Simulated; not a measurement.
# CrS2Li, PBE: a self-consistent calculation at fixed positions

Program: an electronic-structure code (development build), plane waves with its own PAW datasets. The cell matches entry 4344371 of the Crystallography Open Database, at 1.036 times its volume per atom.

## Input

Lengths are in Å, energies in eV and positions fractional. Keys for the starting density, mixing and convergence are left out.

```yaml
crystal:
  lattice:
    - [1.748709, 3.028849, 0.0]
    - [-1.748709, 3.028849, 0.0]
    - [0.0, 0.0, 6.092146]
  atoms:
    - { symbol: Cr, position: [0.0, 0.0, 0.0] }
    - { symbol: S, position: [0.3333, 0.3334, 0.2247] }
    - { symbol: S, position: [0.6667, 0.6666, 0.7753] }
    - { symbol: Li, position: [0.0, 0.0, 0.5] }
kpoints:
  mp_grid: { grid: [6, 6, 3], shift: [0.0, 0.0, 0.5] }
magnetization:
  spin_polarized: false
scf:
  occupations: { method: fermi_dirac }
  lower_state_search: "off"
hamiltonian:
  pseudopotentials: { kind: paw }
  xc: pbe
basis:
  ecutwfc: 420
```

## Result

- Free energy: -5389.5139 eV per cell, -1347.3785 eV per atom (its zero depends on the PAW datasets)
- Energy extrapolated to zero smearing: -5389.4162 eV per cell
- Valence electrons: 29
- k-points at the start of the run: 34
- Spin: not polarised

Electrons near each atom are the smooth valence density's integral over a sphere (radii in Å: Cr 1.40, S 1.32, Li 1.40). The spheres may overlap, only waves up to 11 Å⁻¹ are summed, and the values aren't ionic charges.

| Atom | Electrons |
|---|---|
| Cr 1 | 13.36 |
| S 2 | 5.39 |
| S 3 | 5.39 |
| Li 4 | 2.71 |

Long-wave Fourier components of the smooth valence density, as its integral over the cell times exp(-iG·r), in electrons:

| h k l | d, Å | Re | Im |
|---|---|---|---|
| 0 0 1 | 6.092 | 11.5 | 0.00 |
| 0 0 2 | 3.046 | 6.08 | 0.00 |
| 0 1 0 | 3.029 | 8.58 | 0.00 |
| 1 1 0 | 3.029 | 8.58 | 0.00 |
| 1 0 0 | 3.029 | 8.58 | 0.00 |
| 0 1 1 | 2.712 | 2.92 | 0.00 |
| 0 1 -1 | 2.712 | 10.3 | 0.00 |
| 1 0 1 | 2.712 | 2.92 | 0.00 |
| 1 0 -1 | 2.712 | 10.3 | 0.00 |
| 1 1 1 | 2.712 | 10.3 | 0.00 |
| 1 1 -1 | 2.712 | 2.92 | 0.00 |
| 0 1 2 | 2.148 | 9.05 | 0.00 |
| 0 1 -2 | 2.148 | 10.2 | 0.00 |
| 1 0 2 | 2.148 | 9.04 | 0.00 |

This state isn't known to be the ground state.
